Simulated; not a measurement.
# O6Tl6F2C2, r2SCAN: a self-consistent calculation at fixed positions

Program: an electronic-structure code (development build), plane waves with its own PAW datasets. The cell is strained, with displaced atoms. It was generated, and needn't be a real material.

## Input

Lengths are in Å, energies in eV and positions fractional. Keys for the starting density, mixing and convergence are left out.

```yaml
crystal:
  lattice:
    - [3.753655, 6.236522, 0.000455]
    - [-3.642725, 6.230968, -0.010402]
    - [0.008773, -0.004776, 5.957686]
  atoms:
    - { symbol: O, position: [0.6646, 0.495105, 0.267012] }
    - { symbol: O, position: [0.310861, 0.497553, 0.750017] }
    - { symbol: O, position: [0.79094, 0.183142, 0.243579] }
    - { symbol: O, position: [0.173448, 0.827438, 0.731056] }
    - { symbol: O, position: [0.006611, 0.308436, 0.248696] }
    - { symbol: O, position: [0.011119, 0.687069, 0.734831] }
    - { symbol: Tl, position: [0.258923, 0.898841, 0.237563] }
    - { symbol: Tl, position: [0.762795, 0.088161, 0.75685] }
    - { symbol: Tl, position: [0.84573, 0.744497, 0.269467] }
    - { symbol: Tl, position: [0.172629, 0.261063, 0.748967] }
    - { symbol: F, position: [0.521453, 0.008942, 0.99932] }
    - { symbol: F, position: [0.511473, 0.006934, 0.479283] }
    - { symbol: C, position: [0.836459, 0.347751, 0.272219] }
    - { symbol: C, position: [0.173713, 0.664394, 0.735725] }
    - { symbol: Tl, position: [0.405868, 0.357671, 0.261148] }
    - { symbol: Tl, position: [0.581968, 0.669675, 0.745235] }
kpoints:
  mp_grid: { grid: [3, 3, 3], shift: [0.5, 0.0, 0.5] }
magnetization:
  spin_polarized: false
scf:
  occupations: { method: fermi_dirac }
  lower_state_search: "off"
hamiltonian:
  pseudopotentials: { kind: paw }
  xc: r2scan
basis:
  ecutwfc: 500
```

## Result

- Free energy: -74280.7143 eV per cell, -4642.5446 eV per atom (its zero depends on the PAW datasets)
- Energy extrapolated to zero smearing: -74280.7143 eV per cell
- Valence electrons: 136
- k-points at the start of the run: 14
- Spin: not polarised

Electrons near each atom are the smooth valence density's integral over a sphere (radii in Å: O 0.95, Tl 1.40, F 0.96, C 1.06). The spheres may overlap, only waves up to 11 Å⁻¹ are summed, and the values aren't ionic charges.

| Atom | Electrons |
|---|---|
| O 1 | 6.13 |
| O 2 | 6.26 |
| O 3 | 5.85 |
| O 4 | 6.18 |
| O 5 | 6.20 |
| O 6 | 6.32 |
| Tl 7 | 11.14 |
| Tl 8 | 11.16 |
| Tl 9 | 11.16 |
| Tl 10 | 11.19 |
| F 11 | 6.68 |
| F 12 | 6.68 |
| C 13 | 6.76 |
| C 14 | 8.05 |
| Tl 15 | 11.19 |
| Tl 16 | 11.15 |

Long-wave Fourier components of the smooth valence density, as its integral over the cell times exp(-iG·r), in electrons:

| h k l | d, Å | Re | Im |
|---|---|---|---|
| 1 0 0 | 6.388 | -6.68 | -0.61 |
| 0 1 0 | 6.334 | 4.06 | 0.74 |
| 1 1 0 | 6.234 | -3.70 | 4.58 |
| 0 0 1 | 5.958 | -3.36 | -0.69 |
| 1 0 1 | 4.361 | 11.1 | 2.07 |
| 1 0 -1 | 4.353 | -12.4 | -2.82 |
| 0 1 -1 | 4.347 | 12.9 | -2.77 |
| 0 1 1 | 4.332 | -8.02 | -0.86 |
| 1 1 -1 | 4.311 | 11.7 | -0.17 |
| 1 1 1 | 4.303 | -10.2 | -1.11 |
| 1 -1 0 | 3.698 | -3.45 | 2.51 |
| 2 1 0 | 3.638 | 2.29 | 1.57 |
| 1 2 0 | 3.608 | -1.50 | 1.69 |
| 2 0 0 | 3.194 | -8.99 | -2.35 |

This state isn't known to be the ground state.
